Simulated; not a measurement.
# Rh2Mn6N2, a composed functional: a self-consistent calculation at fixed positions

Program: an electronic-structure code (development build), plane waves with its own PAW datasets. The cell is strained, with displaced atoms. It was generated, and needn't be a real material.

## Input

Lengths are in Å, energies in eV and positions fractional. Keys for the starting density, mixing and convergence are left out.

```yaml
crystal:
  lattice:
    - [3.953822, -0.057446, -3.923361]
    - [-0.104023, 3.907877, -0.046578]
    - [3.809559, -0.150601, 3.779097]
  atoms:
    - { symbol: Rh, position: [0.014816, 0.996834, 0.002092] }
    - { symbol: Rh, position: [0.491889, 0.999939, 0.505096] }
    - { symbol: Mn, position: [0.246897, 0.50019, 0.754687] }
    - { symbol: Mn, position: [0.74896, 0.51495, 0.250521] }
    - { symbol: Mn, position: [0.991965, 0.000592, 0.497793] }
    - { symbol: Mn, position: [0.498929, 0.000555, 0.00622] }
    - { symbol: Mn, position: [0.252266, 0.502931, 0.250852] }
    - { symbol: Mn, position: [0.744906, 0.498384, 0.751728] }
    - { symbol: "N", position: [0.994022, 0.512482, 0.510503] }
    - { symbol: "N", position: [0.498915, 0.486529, 0.995649] }
kpoints:
  mp_grid: { grid: [3, 5, 4], shift: [0.5, 0.5, 0.0] }
magnetization:
  spin_polarized: false
scf:
  occupations: { method: fermi_dirac }
  lower_state_search: "off"
hamiltonian:
  pseudopotentials: { kind: paw }
  xc: { exchange: r2scan, correlation: pbe }
basis:
  ecutwfc: 500
```

## Result

- Free energy: -37017.3389 eV per cell, -3701.7339 eV per atom (its zero depends on the PAW datasets)
- Energy extrapolated to zero smearing: -37017.0778 eV per cell
- Valence electrons: 134
- k-points at the start of the run: 31
- Spin: not polarised

Electrons near each atom are the smooth valence density's integral over a sphere (radii in Å: Rh 1.40, Mn 1.40, N 1.02). The spheres may overlap, only waves up to 11 Å⁻¹ are summed, and the values aren't ionic charges.

| Atom | Electrons |
|---|---|
| Rh 1 | 16.26 |
| Rh 2 | 16.26 |
| Mn 3 | 15.08 |
| Mn 4 | 14.96 |
| Mn 5 | 14.98 |
| Mn 6 | 15.00 |
| Mn 7 | 14.99 |
| Mn 8 | 15.15 |
| N 9 | 5.22 |
| N 10 | 5.25 |

Long-wave Fourier components of the smooth valence density, as its integral over the cell times exp(-iG·r), in electrons:

| h k l | d, Å | Re | Im |
|---|---|---|---|
| 1 0 0 | 5.569 | -0.51 | -1.41 |
| 0 0 1 | 5.360 | 0.42 | -0.03 |
| 0 1 0 | 3.903 | -5.82 | 1.39 |
| 1 0 1 | 3.875 | -5.92 | -1.62 |
| 1 0 -1 | 3.848 | -5.91 | -1.56 |
| 0 1 -1 | 3.241 | -1.67 | 0.39 |
| 1 -1 0 | 3.227 | 1.00 | -2.01 |
| 1 1 0 | 3.166 | -0.37 | -0.42 |
| 0 1 1 | 3.075 | 0.93 | -1.08 |
| 1 -1 1 | 2.827 | 6.55 | -2.28 |
| 2 0 0 | 2.784 | 6.15 | -0.29 |
| 1 1 -1 | 2.776 | 6.30 | -0.85 |
| 1 -1 -1 | 2.706 | 5.91 | 0.28 |
| 0 0 2 | 2.680 | 5.93 | -0.65 |

This state isn't known to be the ground state.
